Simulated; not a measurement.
# Hg2Ni2O8, a composed functional: a self-consistent calculation at fixed positions

Program: an electronic-structure code (development build), plane waves with its own PAW datasets. The cell is a known structure type with other elements put in, at an estimated volume. It was generated, and needn't be a real material.

## Input

Lengths are in Å, energies in eV and positions fractional. Keys for the starting density, mixing and convergence are left out.

```yaml
crystal:
  lattice:
    - [0.0, 5.15077756, 0.0]
    - [5.15077756, 0.0, 0.0]
    - [2.57538878, 2.57538878, -5.74071076]
  atoms:
    - { symbol: Hg, position: [0.875, 0.625, 0.75] }
    - { symbol: Hg, position: [0.125, 0.375, 0.25] }
    - { symbol: Ni, position: [0.375, 0.125, 0.75] }
    - { symbol: Ni, position: [0.625, 0.875, 0.25] }
    - { symbol: O, position: [0.1573, 0.2791, 0.9122] }
    - { symbol: O, position: [0.7791, 0.9305, 0.4122] }
    - { symbol: O, position: [0.4305, 0.8087, 0.9122] }
    - { symbol: O, position: [0.3087, 0.6573, 0.4122] }
    - { symbol: O, position: [0.8427, 0.7209, 0.0878] }
    - { symbol: O, position: [0.2209, 0.0695, 0.5878] }
    - { symbol: O, position: [0.5695, 0.1913, 0.0878] }
    - { symbol: O, position: [0.6913, 0.3427, 0.5878] }
kpoints:
  mp_grid: { grid: [4, 4, 3], shift: [0.0, 0.0, 0.0] }
magnetization:
  spin_polarized: false
scf:
  occupations: { method: tetrahedron }
  lower_state_search: "off"
hamiltonian:
  pseudopotentials: { kind: paw }
  xc: { exchange: rpbe, correlation: lyp }
basis:
  ecutwfc: 420
```

## Result

- Free energy: -43856.5749 eV per cell, -3654.7146 eV per atom (its zero depends on the PAW datasets)
- Valence electrons: 124
- k-points at the start of the run: 26
- Spin: not polarised

Electrons near each atom are the smooth valence density's integral over a sphere (radii in Å: Hg 1.40, Ni 1.38, O 0.95). The spheres may overlap, only waves up to 11 Å⁻¹ are summed, and the values aren't ionic charges.

| Atom | Electrons |
|---|---|
| Hg 1 | 18.30 |
| Hg 2 | 18.30 |
| Ni 3 | 19.99 |
| Ni 4 | 19.99 |
| O 5 | 5.56 |
| O 6 | 5.56 |
| O 7 | 5.56 |
| O 8 | 5.56 |
| O 9 | 5.56 |
| O 10 | 5.56 |
| O 11 | 5.56 |
| O 12 | 5.56 |

Long-wave Fourier components of the smooth valence density, as its integral over the cell times exp(-iG·r), in electrons:

| h k l | d, Å | Re | Im |
|---|---|---|---|
| 0 1 0 | 4.699 | 4.93 | 0.00 |
| 0 1 1 | 4.699 | 4.93 | 0.00 |
| 1 0 0 | 4.699 | -4.93 | 0.00 |
| 1 0 1 | 4.699 | 4.93 | 0.00 |
| 1 1 0 | 3.075 | -53.3 | 0.00 |
| 1 1 2 | 3.075 | 53.3 | 0.00 |
| 1 -1 1 | 3.075 | 53.3 | 0.00 |
| 1 -1 -1 | 3.075 | -53.3 | 0.00 |
| 0 1 2 | 3.072 | -8.44 | 0.00 |
| 0 1 -1 | 3.072 | -8.44 | 0.00 |
| 1 0 2 | 3.072 | 8.44 | 0.00 |
| 1 0 -1 | 3.072 | -8.44 | 0.00 |
| 0 0 2 | 2.870 | -34.7 | 0.00 |
| 0 2 1 | 2.575 | 28.6 | 0.00 |

This state isn't known to be the ground state.
